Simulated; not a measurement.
# Li6Nd2Cs4, r2SCAN: a self-consistent calculation at fixed positions

Program: an electronic-structure code (development build), plane waves with its own PAW datasets. The cell is a known structure type with other elements put in, at an estimated volume. It was generated, and needn't be a real material.

## Input

Lengths are in Å, energies in eV and positions fractional. Keys for the starting density, mixing and convergence are left out.

```yaml
crystal:
  lattice:
    - [0.0, 8.7068217, 0.0]
    - [5.0268886, 0.0, 0.0]
    - [0.0, 0.0, 8.00703189]
  atoms:
    - { symbol: Li, position: [0.33335, 0.99995, 0.641] }
    - { symbol: Li, position: [0.83335, 0.49995, 0.641] }
    - { symbol: Li, position: [0.16665, 0.50005, 0.359] }
    - { symbol: Li, position: [0.66665, 5.0e-05, 0.359] }
    - { symbol: Li, position: [0.0, 0.0, 0.5] }
    - { symbol: Li, position: [0.5, 0.5, 0.5] }
    - { symbol: Nd, position: [0.0, 0.0, 0.0], spin: 3.0 }
    - { symbol: Nd, position: [0.5, 0.5, 0.0], spin: -3.0 }
    - { symbol: Cs, position: [0.33335, 0.99995, 0.25062] }
    - { symbol: Cs, position: [0.83335, 0.49995, 0.25062] }
    - { symbol: Cs, position: [0.16665, 0.50005, 0.74938] }
    - { symbol: Cs, position: [0.66665, 5.0e-05, 0.74938] }
kpoints:
  mp_grid: { grid: [2, 4, 3], shift: [0.5, 0.5, 0.0] }
magnetization:
  spin_polarized: true
scf:
  occupations: { method: fermi_dirac, width: 0.0268 }
hamiltonian:
  pseudopotentials: { kind: paw }
  xc: r2scan
basis:
  ecutwfc: 500
```

## Result

- Free energy: -38656.4304 eV per cell, -3221.3692 eV per atom (its zero depends on the PAW datasets)
- Energy extrapolated to zero smearing: -38656.4226 eV per cell
- Valence electrons: 82
- k-points at the start of the run: 12
- Spin: collinear
- Total spin moment of the cell: about 0.0 μB

Electrons near each atom are the smooth valence density's integral over a sphere (radii in Å: Li 1.40, Nd 1.40, Cs 1.40). The spheres may overlap, only waves up to 11 Å⁻¹ are summed, and the values aren't ionic charges. The spin moments are the program's own, from other spheres that don't overlap.

| Atom | Electrons | Spin moment, μB |
|---|---|---|
| Li 1 | 2.55 | -0.01 |
| Li 2 | 2.55 | 0.01 |
| Li 3 | 2.55 | 0.01 |
| Li 4 | 2.55 | -0.01 |
| Li 5 | 2.58 | -0.01 |
| Li 6 | 2.58 | 0.01 |
| Nd 7 | 11.67 | 4.28 |
| Nd 8 | 11.67 | -4.28 |
| Cs 9 | 6.76 | -0.03 |
| Cs 10 | 6.76 | 0.03 |
| Cs 11 | 6.76 | 0.03 |
| Cs 12 | 6.76 | -0.03 |

Long-wave Fourier components of the smooth valence density, as its integral over the cell times exp(-iG·r), in electrons:

| h k l | d, Å | Re | Im |
|---|---|---|---|
| 0 0 1 | 8.007 | 12.3 | 0.00 |
| 1 1 0 | 4.353 | 8.79 | 0.00 |
| 1 -1 0 | 4.353 | 8.78 | 0.00 |
| 2 0 0 | 4.353 | 8.71 | 0.00 |
| 0 0 2 | 4.003 | 1.91 | 0.00 |
| 1 1 1 | 3.825 | 5.92 | 0.00 |
| 1 1 -1 | 3.825 | 24.7 | 0.00 |
| 1 -1 1 | 3.825 | 5.93 | 0.00 |
| 1 -1 -1 | 3.825 | 24.7 | 0.00 |
| 2 0 1 | 3.825 | 24.7 | 0.00 |
| 2 0 -1 | 3.825 | 5.80 | 0.00 |
| 2 1 0 | 3.291 | 0.03 | 0.00 |
| 2 -1 0 | 3.291 | -0.03 | 0.00 |
| 0 1 2 | 3.132 | 0.04 | 0.00 |

This state isn't known to be the ground state. An open f shell has many self-consistent states, and a run often ends in a higher one.
